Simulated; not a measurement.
# La4I2Os4, r2SCAN: a self-consistent calculation at fixed positions

Program: an electronic-structure code (development build), plane waves with its own PAW datasets. The cell is a known structure type with other elements put in, at an estimated volume. It was generated, and needn't be a real material.

## Input

Lengths are in Å, energies in eV and positions fractional. Keys for the starting density, mixing and convergence are left out.

```yaml
crystal:
  lattice:
    - [4.113737, 0.0, 0.0]
    - [-2.056869, 3.562604, 0.0]
    - [0.0, 0.0, 18.039732]
  atoms:
    - { symbol: La, position: [0.0, 0.0, 0.39078] }
    - { symbol: La, position: [0.0, 0.0, 0.89078] }
    - { symbol: La, position: [0.0, 0.0, 0.10922] }
    - { symbol: La, position: [0.0, 0.0, 0.60922] }
    - { symbol: I, position: [0.6667, 0.3333, 0.25] }
    - { symbol: I, position: [0.3334, 0.6667, 0.75] }
    - { symbol: Os, position: [0.6667, 0.3333, 0.50262] }
    - { symbol: Os, position: [0.3334, 0.6667, 0.00262] }
    - { symbol: Os, position: [0.6667, 0.3333, 0.99738] }
    - { symbol: Os, position: [0.3333, 0.6666, 0.49738] }
kpoints:
  mp_grid: { grid: [5, 5, 1], shift: [0.0, 0.0, 0.5] }
magnetization:
  spin_polarized: false
scf:
  occupations: { method: fermi_dirac }
  lower_state_search: "off"
hamiltonian:
  pseudopotentials: { kind: paw }
  xc: r2scan
basis:
  ecutwfc: 500
```

## Result

- Free energy: -85711.3124 eV per cell, -8571.1312 eV per atom (its zero depends on the PAW datasets)
- Energy extrapolated to zero smearing: -85711.1476 eV per cell
- Valence electrons: 142
- k-points at the start of the run: 13
- Spin: not polarised

Electrons near each atom are the smooth valence density's integral over a sphere (radii in Å: La 1.40, I 1.40, Os 1.40). The spheres may overlap, only waves up to 11 Å⁻¹ are summed, and the values aren't ionic charges.

| Atom | Electrons |
|---|---|
| La 1 | 8.30 |
| La 2 | 8.30 |
| La 3 | 8.30 |
| La 4 | 8.30 |
| I 5 | 15.19 |
| I 6 | 15.19 |
| Os 7 | 15.45 |
| Os 8 | 15.45 |
| Os 9 | 15.45 |
| Os 10 | 15.45 |

Long-wave Fourier components of the smooth valence density, as its integral over the cell times exp(-iG·r), in electrons:

| h k l | d, Å | Re | Im |
|---|---|---|---|
| 0 0 2 | 9.020 | 35.9 | 0.00 |
| 0 0 4 | 4.510 | 51.2 | 0.00 |
| 0 1 0 | 3.563 | -12.1 | 0.00 |
| 1 -1 0 | 3.563 | -12.1 | 0.01 |
| 1 0 0 | 3.563 | -12.1 | 0.01 |
| 0 1 1 | 3.495 | -19.1 | 0.00 |
| 0 1 -1 | 3.495 | 19.1 | 0.00 |
| 1 -1 1 | 3.495 | -19.1 | 0.01 |
| 1 -1 -1 | 3.495 | 19.1 | -0.01 |
| 1 0 1 | 3.495 | 19.1 | 0.00 |
| 1 0 -1 | 3.495 | -19.1 | 0.01 |
| 0 1 2 | 3.313 | -5.29 | 0.00 |
| 0 1 -2 | 3.313 | -5.29 | 0.00 |
| 1 -1 2 | 3.313 | -5.29 | 0.00 |

This state isn't known to be the ground state.
